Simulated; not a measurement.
# Sb2Mn2Eu, PBE +U with spin-orbit coupling: a self-consistent calculation at fixed positions

Program: an electronic-structure code (development build), plane waves with its own PAW datasets. The cell is strained, with displaced atoms. It was generated, and needn't be a real material.

## Input

Lengths are in Å, energies in eV and positions fractional. Keys for the starting density, mixing and convergence are left out.

```yaml
crystal:
  lattice:
    - [4.505424, -0.054446, 0.022309]
    - [-2.299864, 4.10736, 0.06428]
    - [0.037393, 0.146, 7.77975]
  atoms:
    - { symbol: Sb, position: [0.321896, 0.654083, 0.25718] }
    - { symbol: Sb, position: [0.671562, 0.353687, 0.742096] }
    - { symbol: Mn, position: [0.34588, 0.687202, 0.617] }
    - { symbol: Mn, position: [0.647448, 0.326155, 0.378769] }
    - { symbol: Eu, position: [0.990276, 0.992285, 0.003252] }
kpoints:
  mp_grid: { grid: [5, 5, 3], shift: [0.0, 0.5, 0.0] }
magnetization:
  noncollinear: true
  spin_orbit: true
scf:
  occupations: { method: fermi_dirac }
hamiltonian:
  pseudopotentials: { kind: paw_fr }
  xc: pbe
  hubbard:
    projectors: all-electron-ortho-atomic
    sites: [{ species: Eu, l: f, u: 6.66, j: 0.55 }]
basis:
  ecutwfc: 420
```

## Result

- Free energy: -29541.0022 eV per cell, -5908.2004 eV per atom (its zero depends on the PAW datasets)
- Energy extrapolated to zero smearing: -29540.7789 eV per cell
- Valence electrons: 77
- k-points at the start of the run: 38
- Spin: spinor wavefunctions, with every site's spin moment under 0.01 μB

Electrons near each atom are the smooth valence density's integral over a sphere (radii in Å: Sb 1.40, Mn 1.40, Eu 1.40). The spheres may overlap, only waves up to 11 Å⁻¹ are summed, and the values aren't ionic charges.

| Atom | Electrons |
|---|---|
| Sb 1 | 13.15 |
| Sb 2 | 13.13 |
| Mn 3 | 14.02 |
| Mn 4 | 14.03 |
| Eu 5 | 14.46 |

Eigenvalues of the Hubbard occupation matrices (spin and orbital together):

- Eu 5 4f: 0.01 0.01 0.01 0.01 0.01 0.01 0.01 0.01 1.00 1.00 1.00 1.00 1.00 1.00

Long-wave Fourier components of the smooth valence density, as its integral over the cell times exp(-iG·r), in electrons:

| h k l | d, Å | Re | Im |
|---|---|---|---|
| 0 0 1 | 7.775 | -6.80 | -0.59 |
| 0 1 0 | 4.077 | -11.3 | 1.33 |
| 1 -1 0 | 3.983 | -9.85 | -1.04 |
| 1 0 0 | 3.904 | -12.1 | 0.22 |
| 0 0 2 | 3.888 | -8.05 | -0.53 |
| 0 1 1 | 3.668 | 21.1 | 0.14 |
| 1 -1 -1 | 3.558 | 14.9 | 0.68 |
| 0 1 -1 | 3.557 | 16.0 | 0.01 |
| 1 -1 1 | 3.532 | 23.6 | 0.36 |
| 1 0 1 | 3.527 | 15.5 | 0.81 |
| 1 0 -1 | 3.451 | 25.6 | 1.17 |
| 0 1 2 | 2.868 | 35.3 | -0.39 |
| 1 -1 -2 | 2.795 | -0.13 | 0.18 |
| 1 0 2 | 2.792 | 0.95 | -0.40 |

A later search on this cell and these settings reached a lower state, so the state above isn't the ground state.
